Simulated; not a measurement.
# InLi2Au, PBE: a self-consistent calculation at fixed positions

Program: an electronic-structure code (development build), plane waves with its own PAW datasets. The cell is a slab in vacuum. It was generated, and needn't be a real material.

## Input

Lengths are in Å, energies in eV and positions fractional. Keys for the starting density, mixing and convergence are left out.

```yaml
crystal:
  lattice:
    - [4.693369, 0.0, 0.0]
    - [-2.519339, -3.982154, 0.0]
    - [0.0, 0.0, 19.70789518]
  atoms:
    - { symbol: In, position: [0.296167, 0.704881, 0.56870077] }
    - { symbol: Li, position: [0.298608, 0.7094, 0.43129923] }
    - { symbol: Au, position: [0.986734, 0.077962, 0.52122685] }
    - { symbol: Li, position: [0.620042, 0.368827, 0.47743742] }
kpoints:
  mp_grid: { grid: [5, 5, 1], shift: [0.0, 0.0, 0.0] }
magnetization:
  spin_polarized: false
scf:
  occupations: { method: fermi_dirac, width: 0.0258 }
  lower_state_search: "off"
hamiltonian:
  pseudopotentials: { kind: paw }
  xc: pbe
efield:
  axis: 3
  dipole_correction: true
  amplitude: -0.003
basis:
  ecutwfc: 420
```

## Result

- Free energy: -19156.3468 eV per cell, -4789.0867 eV per atom (its zero depends on the PAW datasets)
- Energy extrapolated to zero smearing: -19156.3431 eV per cell
- Valence electrons: 38
- k-points at the start of the run: 13
- Spin: not polarised

Electrons near each atom are the smooth valence density's integral over a sphere (radii in Å: In 1.40, Li 1.40, Au 1.40). The spheres may overlap, only waves up to 11 Å⁻¹ are summed, and the values aren't ionic charges.

| Atom | Electrons |
|---|---|
| In 1 | 11.40 |
| Li 2 | 2.44 |
| Au 3 | 17.80 |
| Li 4 | 2.62 |

Long-wave Fourier components of the smooth valence density, as its integral over the cell times exp(-iG·r), in electrons:

| h k l | d, Å | Re | Im |
|---|---|---|---|
| 0 0 1 | 19.708 | -35.8 | 6.24 |
| 0 0 2 | 9.854 | 30.0 | -11.2 |
| 0 0 3 | 6.569 | -22.0 | 14.1 |
| 0 0 4 | 4.927 | 13.7 | -14.6 |
| 1 -1 0 | 4.119 | 2.64 | 11.9 |
| 1 -1 1 | 4.032 | -6.31 | -12.2 |
| 1 -1 -1 | 4.032 | -0.38 | -10.3 |
| 0 1 0 | 3.982 | 8.15 | 2.46 |
| 1 0 0 | 3.966 | 9.53 | -8.10 |
| 0 0 5 | 3.942 | -6.65 | 13.2 |
| 0 1 1 | 3.903 | -10.4 | -0.58 |
| 0 1 -1 | 3.903 | -6.05 | -2.53 |
| 1 0 1 | 3.888 | -6.70 | 8.30 |
| 1 0 -1 | 3.888 | -12.5 | 5.88 |

This state isn't known to be the ground state.
